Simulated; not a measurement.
# Hg2Sr4S4, PBE: a self-consistent calculation at fixed positions

Program: an electronic-structure code (development build), plane waves with its own PAW datasets. The cell is a known structure type with other elements put in, then strained and with its atoms displaced. It was generated, and needn't be a real material.

## Input

Lengths are in Å, energies in eV and positions fractional. Keys for the starting density, mixing and convergence are left out.

```yaml
crystal:
  lattice:
    - [7.743497, -0.150764, 0.088342]
    - [-0.19028, 9.709952, 0.13504]
    - [0.050849, 0.061587, 4.395907]
  atoms:
    - { symbol: Hg, position: [0.493498, 0.486267, 0.015856] }
    - { symbol: Hg, position: [0.989376, 0.981221, 0.987819] }
    - { symbol: Sr, position: [0.369657, 0.803053, 0.494415] }
    - { symbol: Sr, position: [0.612389, 0.161592, 0.522267] }
    - { symbol: Sr, position: [0.859229, 0.663771, 0.495148] }
    - { symbol: Sr, position: [0.125582, 0.313032, 0.502669] }
    - { symbol: S, position: [0.269212, 0.583079, 0.006965] }
    - { symbol: S, position: [0.757932, 0.394769, 0.046035] }
    - { symbol: S, position: [0.746209, 0.922555, 0.956027] }
    - { symbol: S, position: [0.2774, 0.09124, 0.010924] }
kpoints:
  mp_grid: { grid: [3, 2, 4], shift: [0.0, 0.5, 0.5] }
magnetization:
  spin_polarized: false
scf:
  occupations: { method: methfessel_paxton, width: 0.0128 }
  lower_state_search: "off"
hamiltonian:
  pseudopotentials: { kind: paw }
  xc: pbe
basis:
  ecutwfc: 420
```

## Result

- Free energy: -45416.5609 eV per cell, -4541.6561 eV per atom (its zero depends on the PAW datasets)
- Energy extrapolated to zero smearing: -45416.5609 eV per cell
- Valence electrons: 104
- k-points at the start of the run: 12
- Spin: not polarised

Electrons near each atom are the smooth valence density's integral over a sphere (radii in Å: Hg 1.40, Sr 1.40, S 1.32). The spheres may overlap, only waves up to 11 Å⁻¹ are summed, and the values aren't ionic charges.

| Atom | Electrons |
|---|---|
| Hg 1 | 19.10 |
| Hg 2 | 19.06 |
| Sr 3 | 7.96 |
| Sr 4 | 7.95 |
| Sr 5 | 7.94 |
| Sr 6 | 7.93 |
| S 7 | 5.79 |
| S 8 | 5.37 |
| S 9 | 5.93 |
| S 10 | 5.25 |

Long-wave Fourier components of the smooth valence density, as its integral over the cell times exp(-iG·r), in electrons:

| h k l | d, Å | Re | Im |
|---|---|---|---|
| 0 1 0 | 9.701 | -0.09 | -0.19 |
| 1 0 0 | 7.737 | -2.38 | 0.41 |
| 1 -1 0 | 6.169 | 25.3 | -0.44 |
| 1 1 0 | 5.936 | 24.8 | 5.06 |
| 0 2 0 | 4.851 | 23.1 | 3.61 |
| 0 0 1 | 4.394 | 21.6 | -0.30 |
| 1 -2 0 | 4.185 | 0.34 | -0.74 |
| 0 1 1 | 4.046 | 0.27 | 4.33 |
| 1 2 0 | 4.039 | -0.75 | 5.97 |
| 0 1 -1 | 3.960 | 0.84 | -5.25 |
| 2 0 0 | 3.869 | 14.1 | 5.39 |
| 1 0 1 | 3.860 | -1.39 | 2.33 |
| 1 0 -1 | 3.782 | 0.60 | -1.66 |
| 2 -1 0 | 3.643 | 19.6 | -0.29 |

This state isn't known to be the ground state.
